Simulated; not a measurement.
# Sn4, RPBE: a self-consistent calculation at fixed positions

Program: an electronic-structure code (development build), plane waves with its own PAW datasets. The cell is disordered. It was generated, and needn't be a real material.

## Input

Lengths are in Å, energies in eV and positions fractional. Keys for the starting density, mixing and convergence are left out.

```yaml
crystal:
  lattice:
    - [4.301197, -0.058632, -0.033381]
    - [0.818176, 4.182696, 0.476728]
    - [0.455367, -0.036578, 3.973421]
  atoms:
    - { symbol: Sn, position: [0.574088, 0.238855, 0.069897] }
    - { symbol: Sn, position: [0.986937, 0.116401, 0.538897] }
    - { symbol: Sn, position: [0.98829, 0.675008, 0.06875] }
    - { symbol: Sn, position: [0.491725, 0.657463, 0.524304] }
kpoints:
  mp_grid: { grid: [4, 4, 5], shift: [0.0, 0.0, 0.0] }
magnetization:
  spin_polarized: false
scf:
  occupations: { method: gaussian, width: 0.086 }
  lower_state_search: "off"
hamiltonian:
  pseudopotentials: { kind: paw }
  xc: rpbe
basis:
  ecutwfc: 420
```

## Result

- Free energy: -24122.9550 eV per cell, -6030.7387 eV per atom (its zero depends on the PAW datasets)
- Energy extrapolated to zero smearing: -24122.9510 eV per cell
- Valence electrons: 56
- k-points at the start of the run: 42
- Spin: not polarised

Electrons near each atom are the smooth valence density's integral over a sphere (radii in Å: Sn 1.40). The spheres may overlap, only waves up to 11 Å⁻¹ are summed, and the values aren't ionic charges.

| Atom | Electrons |
|---|---|
| Sn 1 | 12.82 |
| Sn 2 | 12.79 |
| Sn 3 | 12.77 |
| Sn 4 | 12.77 |

Long-wave Fourier components of the smooth valence density, as its integral over the cell times exp(-iG·r), in electrons:

| h k l | d, Å | Re | Im |
|---|---|---|---|
| 1 0 0 | 4.218 | 1.04 | 5.68 |
| 0 1 0 | 4.197 | -1.94 | 0.61 |
| 0 0 1 | 3.954 | -1.45 | -4.47 |
| 1 1 0 | 3.257 | 10.9 | 3.19 |
| 0 1 1 | 3.045 | -4.50 | -0.11 |
| 1 0 1 | 3.018 | 2.69 | 4.07 |
| 1 0 -1 | 2.768 | -0.72 | 2.98 |
| 1 -1 0 | 2.756 | 2.23 | -1.46 |
| 0 1 -1 | 2.736 | -3.82 | -3.96 |
| 1 1 1 | 2.722 | -3.43 | 24.9 |
| 1 1 -1 | 2.348 | -15.9 | 16.9 |
| 1 -1 -1 | 2.275 | -5.64 | -23.3 |
| 1 -1 1 | 2.247 | -18.3 | -15.4 |
| 2 0 0 | 2.109 | 19.9 | -2.16 |

This state isn't known to be the ground state.
